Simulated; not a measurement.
# Tl3Pt3, a composed functional: a self-consistent calculation at fixed positions

Program: an electronic-structure code (development build), plane waves with its own PAW datasets. The cell is strained, with displaced atoms. It was generated, and needn't be a real material.

## Input

Lengths are in Å, energies in eV and positions fractional. Keys for the starting density, mixing and convergence are left out.

```yaml
crystal:
  lattice:
    - [2.827145, 4.999195, -0.031183]
    - [-2.776366, 4.969877, -0.017084]
    - [-0.011669, -0.023064, 4.65105]
  atoms:
    - { symbol: Tl, position: [0.537192, 0.520552, 0.037677] }
    - { symbol: Tl, position: [0.543359, 0.987242, 0.953111] }
    - { symbol: Tl, position: [0.968471, 0.535035, 0.000469] }
    - { symbol: Pt, position: [0.994739, 0.938548, 0.97458] }
    - { symbol: Pt, position: [0.327624, 0.366905, 0.512883] }
    - { symbol: Pt, position: [0.640641, 0.655048, 0.427485] }
kpoints:
  mp_grid: { grid: [4, 4, 4], shift: [0.5, 0.0, 0.0] }
magnetization:
  spin_polarized: false
scf:
  occupations: { method: fermi_dirac }
  lower_state_search: "off"
hamiltonian:
  pseudopotentials: { kind: paw }
  xc: { exchange: r2scan, correlation: pbesol }
basis:
  ecutwfc: 500
```

## Result

- Free energy: -72061.6430 eV per cell, -12010.2738 eV per atom (its zero depends on the PAW datasets)
- Energy extrapolated to zero smearing: -72061.5991 eV per cell
- Valence electrons: 93
- k-points at the start of the run: 32
- Spin: not polarised

Electrons near each atom are the smooth valence density's integral over a sphere (radii in Å: Tl 1.40, Pt 1.40). The spheres may overlap, only waves up to 11 Å⁻¹ are summed, and the values aren't ionic charges.

| Atom | Electrons |
|---|---|
| Tl 1 | 12.02 |
| Tl 2 | 11.70 |
| Tl 3 | 11.84 |
| Pt 4 | 17.18 |
| Pt 5 | 16.85 |
| Pt 6 | 17.40 |

Long-wave Fourier components of the smooth valence density, as its integral over the cell times exp(-iG·r), in electrons:

| h k l | d, Å | Re | Im |
|---|---|---|---|
| 1 1 0 | 4.984 | -6.11 | 4.40 |
| 1 0 0 | 4.906 | -10.9 | 5.82 |
| 0 1 0 | 4.863 | -14.0 | 11.1 |
| 0 0 1 | 4.651 | 15.0 | -2.44 |
| 1 1 -1 | 3.417 | 18.1 | 3.88 |
| 1 0 -1 | 3.391 | 12.7 | 3.54 |
| 1 1 1 | 3.384 | 2.03 | 1.96 |
| 0 1 -1 | 3.362 | 12.9 | -0.37 |
| 0 1 1 | 3.360 | 21.9 | 15.9 |
| 1 0 1 | 3.360 | 22.2 | 12.3 |
| 2 1 0 | 2.871 | 23.4 | 6.93 |
| 1 2 0 | 2.845 | 20.8 | 9.14 |
| 1 -1 0 | 2.802 | 24.2 | -1.23 |
| 2 2 0 | 2.492 | 6.19 | -0.04 |

This state isn't known to be the ground state.
